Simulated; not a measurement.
# Mg4Ge2, a composed functional: a self-consistent calculation at fixed positions

Program: an electronic-structure code (development build), plane waves with its own PAW datasets. The cell is a crystal's, with a point defect. It was generated, and needn't be a real material.

## Input

Lengths are in Å, energies in eV and positions fractional. Keys for the starting density, mixing and convergence are left out.

```yaml
crystal:
  lattice:
    - [-3.17328, 0.110575, 3.303662]
    - [3.276065, -0.028834, 3.406447]
    - [-0.139408, 6.522668, 0.081741]
  atoms:
    - { symbol: Mg, position: [0.996972, 0.014331, 0.994535] }
    - { symbol: Ge, position: [0.511446, 0.504347, 0.50268] }
    - { symbol: Mg, position: [0.047374, 0.501301, 0.241039] }
    - { symbol: Ge, position: [0.470699, 0.991329, 0.735994] }
    - { symbol: Mg, position: [0.974285, 0.473259, 0.747438] }
    - { symbol: Mg, position: [0.480783, 0.980567, 0.251471] }
kpoints:
  mp_grid: { grid: [4, 4, 3], shift: [0.5, 0.0, 0.5] }
magnetization:
  spin_polarized: false
scf:
  occupations: { method: fermi_dirac, width: 0.0371 }
  lower_state_search: "off"
hamiltonian:
  pseudopotentials: { kind: paw }
  xc: { exchange: r2scan, correlation: pbesol }
basis:
  ecutwfc: 500
```

## Result

- Free energy: -16329.0334 eV per cell, -2721.5056 eV per atom (its zero depends on the PAW datasets)
- Energy extrapolated to zero smearing: -16329.0299 eV per cell
- Valence electrons: 68
- k-points at the start of the run: 24
- Spin: not polarised

Electrons near each atom are the smooth valence density's integral over a sphere (radii in Å: Mg 1.40, Ge 1.40). The spheres may overlap, only waves up to 11 Å⁻¹ are summed, and the values aren't ionic charges.

| Atom | Electrons |
|---|---|
| Mg 1 | 9.07 |
| Ge 2 | 12.93 |
| Mg 3 | 8.87 |
| Ge 4 | 12.74 |
| Mg 5 | 8.80 |
| Mg 6 | 8.81 |

Long-wave Fourier components of the smooth valence density, as its integral over the cell times exp(-iG·r), in electrons:

| h k l | d, Å | Re | Im |
|---|---|---|---|
| 0 0 1 | 6.516 | -4.53 | 4.19 |
| 0 1 0 | 4.722 | 0.03 | -0.11 |
| 1 0 0 | 4.573 | -6.91 | -3.25 |
| 0 1 -1 | 3.849 | 15.7 | -4.48 |
| 1 0 1 | 3.832 | 17.6 | -3.35 |
| 0 1 1 | 3.799 | 19.2 | 2.33 |
| 1 0 -1 | 3.661 | 22.2 | 2.01 |
| 1 1 0 | 3.353 | -13.5 | -5.97 |
| 0 0 2 | 3.258 | -14.3 | -2.49 |
| 1 -1 0 | 3.221 | -14.0 | 1.18 |
| 1 1 1 | 3.013 | 2.94 | -1.30 |
| 1 1 -1 | 2.951 | -6.97 | 2.84 |
| 1 -1 1 | 2.939 | 1.13 | -0.97 |
| 1 -1 -1 | 2.839 | -5.04 | 3.65 |

This state isn't known to be the ground state.
